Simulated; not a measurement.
# O4ILaBi2, PBE: a self-consistent calculation at fixed positions

Program: an electronic-structure code (development build), plane waves with its own PAW datasets. The cell is a known structure type with other elements put in, then strained and with its atoms displaced. It was generated, and needn't be a real material.

## Input

Lengths are in Å, energies in eV and positions fractional. Keys for the starting density, mixing and convergence are left out.

```yaml
crystal:
  lattice:
    - [3.925812, -0.019623, 0.000813]
    - [-0.019623, 3.945952, -0.017624]
    - [0.00197, -0.042713, 9.624776]
  atoms:
    - { symbol: O, position: [0.549669, 0.023609, 0.830758] }
    - { symbol: O, position: [0.028263, 0.491354, 0.855783] }
    - { symbol: O, position: [0.499189, 0.990474, 0.141714] }
    - { symbol: O, position: [0.970283, 0.457673, 0.142832] }
    - { symbol: I, position: [0.037377, 0.026367, 0.492835] }
    - { symbol: La, position: [0.002165, 0.039757, 0.007419] }
    - { symbol: Bi, position: [0.457119, 0.503567, 0.732214] }
    - { symbol: Bi, position: [0.497967, 0.500833, 0.271954] }
kpoints:
  mp_grid: { grid: [5, 5, 2], shift: [0.5, 0.0, 0.5] }
magnetization:
  spin_polarized: false
scf:
  occupations: { method: fermi_dirac }
  lower_state_search: "off"
hamiltonian:
  pseudopotentials: { kind: paw }
  xc: pbe
basis:
  ecutwfc: 420
```

## Result

- Free energy: -40829.6344 eV per cell, -5103.7043 eV per atom (its zero depends on the PAW datasets)
- Energy extrapolated to zero smearing: -40829.6344 eV per cell
- Valence electrons: 82
- k-points at the start of the run: 25
- Spin: not polarised

Electrons near each atom are the smooth valence density's integral over a sphere (radii in Å: O 0.95, I 1.40, La 1.40, Bi 1.40). The spheres may overlap, only waves up to 11 Å⁻¹ are summed, and the values aren't ionic charges.

| Atom | Electrons |
|---|---|
| O 1 | 5.67 |
| O 2 | 5.71 |
| O 3 | 5.68 |
| O 4 | 5.73 |
| I 5 | 15.13 |
| La 6 | 8.51 |
| Bi 7 | 12.83 |
| Bi 8 | 12.63 |

Long-wave Fourier components of the smooth valence density, as the integral over the cell of the density times exp(-iG·r), in electrons:

| h k l | d, Å | Re | Im |
|---|---|---|---|
| 0 0 1 | 9.624 | 4.18 | -0.48 |
| 0 0 2 | 4.812 | -7.51 | 0.42 |
| 0 1 0 | 3.946 | -1.58 | -5.31 |
| 1 0 0 | 3.926 | -1.31 | -4.09 |
| 0 1 -1 | 3.662 | -4.12 | -0.06 |
| 0 1 1 | 3.639 | -4.63 | -1.11 |
| 1 0 1 | 3.635 | -0.66 | 2.96 |
| 1 0 -1 | 3.635 | -5.13 | 4.45 |
| 0 0 3 | 3.208 | -17.4 | -4.83 |
| 0 1 -2 | 3.065 | 28.4 | -1.73 |
| 1 0 2 | 3.042 | 30.6 | -0.18 |
| 1 0 -2 | 3.041 | 30.2 | -1.92 |
| 0 1 2 | 3.038 | 28.2 | -2.87 |
| 1 -1 0 | 2.797 | 10.1 | 4.71 |

This state isn't known to be the ground state.
